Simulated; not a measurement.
# Te4K4Na4, PBE: a self-consistent calculation at fixed positions

Program: an electronic-structure code (development build), plane waves with its own PAW datasets. The cell is strained, with displaced atoms. It was generated, and needn't be a real material.

## Input

Lengths are in Å, energies in eV and positions fractional. Keys for the starting density, mixing and convergence are left out.

```yaml
crystal:
  lattice:
    - [8.500454, 0.062456, 0.009891]
    - [0.03763, 5.093678, -0.01277]
    - [0.010755, -0.023044, 9.407065]
  atoms:
    - { symbol: Te, position: [0.2863, 0.254771, 0.893704] }
    - { symbol: Te, position: [0.21598, 0.740633, 0.391976] }
    - { symbol: Te, position: [0.783689, 0.241831, 0.608441] }
    - { symbol: Te, position: [0.715351, 0.747835, 0.109117] }
    - { symbol: K, position: [0.015316, 0.258226, 0.176958] }
    - { symbol: K, position: [0.479634, 0.761281, 0.684143] }
    - { symbol: K, position: [0.520662, 0.260508, 0.318536] }
    - { symbol: K, position: [0.987668, 0.740062, 0.813787] }
    - { symbol: Na, position: [0.14802, 0.249033, 0.568062] }
    - { symbol: Na, position: [0.360572, 0.744814, 0.076043] }
    - { symbol: Na, position: [0.643953, 0.250976, 0.916465] }
    - { symbol: Na, position: [0.857542, 0.757342, 0.424788] }
kpoints:
  mp_grid: { grid: [2, 4, 2], shift: [0.0, 0.5, 0.5] }
magnetization:
  spin_polarized: false
scf:
  occupations: { method: fermi_dirac }
  lower_state_search: "off"
hamiltonian:
  pseudopotentials: { kind: paw }
  xc: pbe
basis:
  ecutwfc: 420
```

## Result

- Free energy: -40028.7076 eV per cell, -3335.7256 eV per atom (its zero depends on the PAW datasets)
- Energy extrapolated to zero smearing: -40028.7076 eV per cell
- Valence electrons: 136
- k-points at the start of the run: 8
- Spin: not polarised

Electrons near each atom are the smooth valence density's integral over a sphere (radii in Å: Te 1.40, K 1.40, Na 1.40). The spheres may overlap, only waves up to 11 Å⁻¹ are summed, and the values aren't ionic charges.

| Atom | Electrons |
|---|---|
| Te 1 | 14.17 |
| Te 2 | 14.17 |
| Te 3 | 14.17 |
| Te 4 | 14.17 |
| K 5 | 7.83 |
| K 6 | 7.83 |
| K 7 | 7.83 |
| K 8 | 7.83 |
| Na 9 | 8.27 |
| Na 10 | 8.28 |
| Na 11 | 8.27 |
| Na 12 | 8.27 |

Long-wave Fourier components of the smooth valence density, as the integral over the cell of the density times exp(-iG·r), in electrons:

| h k l | d, Å | Re | Im |
|---|---|---|---|
| 0 0 1 | 9.407 | -0.22 | 0.08 |
| 1 0 0 | 8.500 | -0.53 | -0.12 |
| 1 0 1 | 6.314 | -15.1 | -0.30 |
| 1 0 -1 | 6.299 | -15.1 | 0.38 |
| 0 1 0 | 5.093 | -1.34 | -0.02 |
| 0 0 2 | 4.704 | 10.8 | 0.34 |
| 0 1 -1 | 4.488 | -22.5 | -1.53 |
| 0 1 1 | 4.470 | 19.9 | 1.36 |
| 1 1 0 | 4.398 | 0.12 | 2.01 |
| 1 -1 0 | 4.341 | -0.60 | 1.60 |
| 2 0 0 | 4.250 | -25.8 | 0.14 |
| 1 0 2 | 4.120 | 25.4 | -1.69 |
| 1 0 -2 | 4.111 | -24.1 | -0.94 |
| 1 1 -1 | 3.989 | -15.8 | -1.49 |

This state isn't known to be the ground state.
